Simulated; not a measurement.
# Ca3V2O8, PBE: a self-consistent calculation at fixed positions

Program: an electronic-structure code (development build), plane waves with its own PAW datasets. The cell is disordered. It was generated, and needn't be a real material.

## Input

Lengths are in Å, energies in eV and positions fractional. Keys for the starting density, mixing and convergence are left out.

```yaml
crystal:
  lattice:
    - [6.552962, 0.436665, -0.828507]
    - [-0.842642, 4.856909, -0.787662]
    - [-0.077135, -0.132055, 5.317174]
  atoms:
    - { symbol: Ca, position: [0.639661, 0.148038, 0.51708] }
    - { symbol: Ca, position: [0.264032, 0.898618, 0.723636] }
    - { symbol: Ca, position: [0.424813, 0.574228, 0.249114] }
    - { symbol: V, position: [0.055217, 0.356, 0.439038] }
    - { symbol: V, position: [0.830024, 0.709646, 0.736219] }
    - { symbol: O, position: [0.996093, 0.278155, 0.863745] }
    - { symbol: O, position: [0.958944, 0.553775, 0.094974] }
    - { symbol: O, position: [0.272581, 0.392084, 0.810746] }
    - { symbol: O, position: [0.237165, 0.120337, 0.158776] }
    - { symbol: O, position: [0.91734, 0.069884, 0.066206] }
    - { symbol: O, position: [0.512987, 0.536995, 0.788147] }
    - { symbol: O, position: [0.738258, 0.796044, 0.137717] }
    - { symbol: O, position: [0.714233, 0.372497, 0.011078] }
kpoints:
  mp_grid: { grid: [3, 4, 4], shift: [0.0, 0.5, 0.5] }
magnetization:
  spin_polarized: false
scf:
  occupations: { method: fermi_dirac }
  lower_state_search: "off"
hamiltonian:
  pseudopotentials: { kind: paw }
  xc: pbe
basis:
  ecutwfc: 420
```

## Result

- Free energy: -15795.0404 eV per cell, -1215.0031 eV per atom (its zero depends on the PAW datasets)
- Energy extrapolated to zero smearing: -15794.8394 eV per cell
- Valence electrons: 104
- k-points at the start of the run: 24
- Spin: not polarised

Electrons near each atom are the smooth valence density's integral over a sphere (radii in Å: Ca 1.40, V 1.40, O 0.95). The spheres may overlap, only waves up to 11 Å⁻¹ are summed, and the values aren't ionic charges.

| Atom | Electrons |
|---|---|
| Ca 1 | 8.58 |
| Ca 2 | 8.55 |
| Ca 3 | 8.55 |
| V 4 | 11.92 |
| V 5 | 11.88 |
| O 6 | 5.44 |
| O 7 | 5.42 |
| O 8 | 5.50 |
| O 9 | 5.49 |
| O 10 | 5.41 |
| O 11 | 5.51 |
| O 12 | 5.43 |
| O 13 | 5.40 |

Long-wave Fourier components of the smooth valence density, as its integral over the cell times exp(-iG·r), in electrons:

| h k l | d, Å | Re | Im |
|---|---|---|---|
| 1 0 0 | 6.513 | 11.0 | 5.12 |
| 0 0 1 | 5.166 | 8.02 | 7.48 |
| 0 1 0 | 4.880 | -14.2 | -6.42 |
| 1 0 -1 | 4.403 | 5.13 | 4.98 |
| 1 -1 0 | 4.133 | 9.00 | 7.18 |
| 0 1 -1 | 3.950 | 4.12 | 4.52 |
| 1 0 1 | 3.766 | 2.73 | 5.01 |
| 1 1 0 | 3.712 | -7.95 | -8.37 |
| 1 1 -1 | 3.426 | 5.79 | -5.34 |
| 1 -1 1 | 3.331 | 22.1 | -4.11 |
| 2 0 0 | 3.256 | -3.97 | 5.08 |
| 0 1 1 | 3.248 | -7.84 | 2.38 |
| 1 -1 -1 | 3.132 | 2.28 | -5.93 |
| 2 0 -1 | 2.977 | -1.48 | 20.0 |

This state isn't known to be the ground state.
